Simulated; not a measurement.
# CaPd5, a composed functional: a self-consistent calculation at fixed positions

Program: an electronic-structure code (development build), plane waves with its own PAW datasets. The cell matches entry 1527060 of the Crystallography Open Database, at 1.005 times its volume per atom.

## Input

Lengths are in Å, energies in eV and positions fractional. Keys for the starting density, mixing and convergence are left out.

```yaml
crystal:
  lattice:
    - [2.577416, 4.464212, 0.0]
    - [-2.577416, 4.464212, 0.0]
    - [0.0, 0.0, 4.230427]
  atoms:
    - { symbol: Ca, position: [0.0, 0.0, 0.0] }
    - { symbol: Pd, position: [0.5, 0.5, 0.5] }
    - { symbol: Pd, position: [0.5, 0.0, 0.5] }
    - { symbol: Pd, position: [0.0, 0.5, 0.5] }
    - { symbol: Pd, position: [0.3333, 0.3334, 0.0] }
    - { symbol: Pd, position: [0.6666, 0.6667, 0.0] }
kpoints:
  mp_grid: { grid: [4, 4, 4], shift: [0.0, 0.0, 0.0] }
magnetization:
  spin_polarized: false
scf:
  occupations: { method: fermi_dirac }
  lower_state_search: "off"
hamiltonian:
  pseudopotentials: { kind: paw }
  xc: { exchange: { pbe: 0.37, rpbe: 0.63 }, correlation: pbe }
basis:
  ecutwfc: 420
```

## Result

- Free energy: -36709.4367 eV per cell, -6118.2395 eV per atom (its zero depends on the PAW datasets)
- Energy extrapolated to zero smearing: -36709.3766 eV per cell
- Valence electrons: 100
- k-points at the start of the run: 21
- Spin: not polarised

Electrons near each atom are the smooth valence density's integral over a sphere (radii in Å: Ca 1.40, Pd 1.40). The spheres may overlap, only waves up to 11 Å⁻¹ are summed, and the values aren't ionic charges.

| Atom | Electrons |
|---|---|
| Ca 1 | 8.52 |
| Pd 2 | 17.63 |
| Pd 3 | 17.63 |
| Pd 4 | 17.63 |
| Pd 5 | 17.58 |
| Pd 6 | 17.58 |

Long-wave Fourier components of the smooth valence density, as its integral over the cell times exp(-iG·r), in electrons:

| h k l | d, Å | Re | Im |
|---|---|---|---|
| 0 1 0 | 4.464 | -21.9 | 0.00 |
| 1 0 0 | 4.464 | -21.9 | 0.00 |
| 1 1 0 | 4.464 | -21.9 | 0.00 |
| 0 0 1 | 4.230 | -7.11 | 0.00 |
| 0 1 1 | 3.071 | 5.69 | 0.00 |
| 0 1 -1 | 3.071 | 5.69 | 0.00 |
| 1 0 1 | 3.071 | 5.69 | 0.00 |
| 1 0 -1 | 3.071 | 5.69 | 0.00 |
| 1 1 1 | 3.071 | 5.69 | 0.00 |
| 1 1 -1 | 3.071 | 5.69 | 0.00 |
| 1 -1 0 | 2.577 | 14.9 | 0.01 |
| 1 2 0 | 2.577 | 14.9 | -0.01 |
| 2 1 0 | 2.577 | 14.9 | 0.01 |
| 0 2 0 | 2.232 | 21.3 | 0.01 |

This state isn't known to be the ground state.
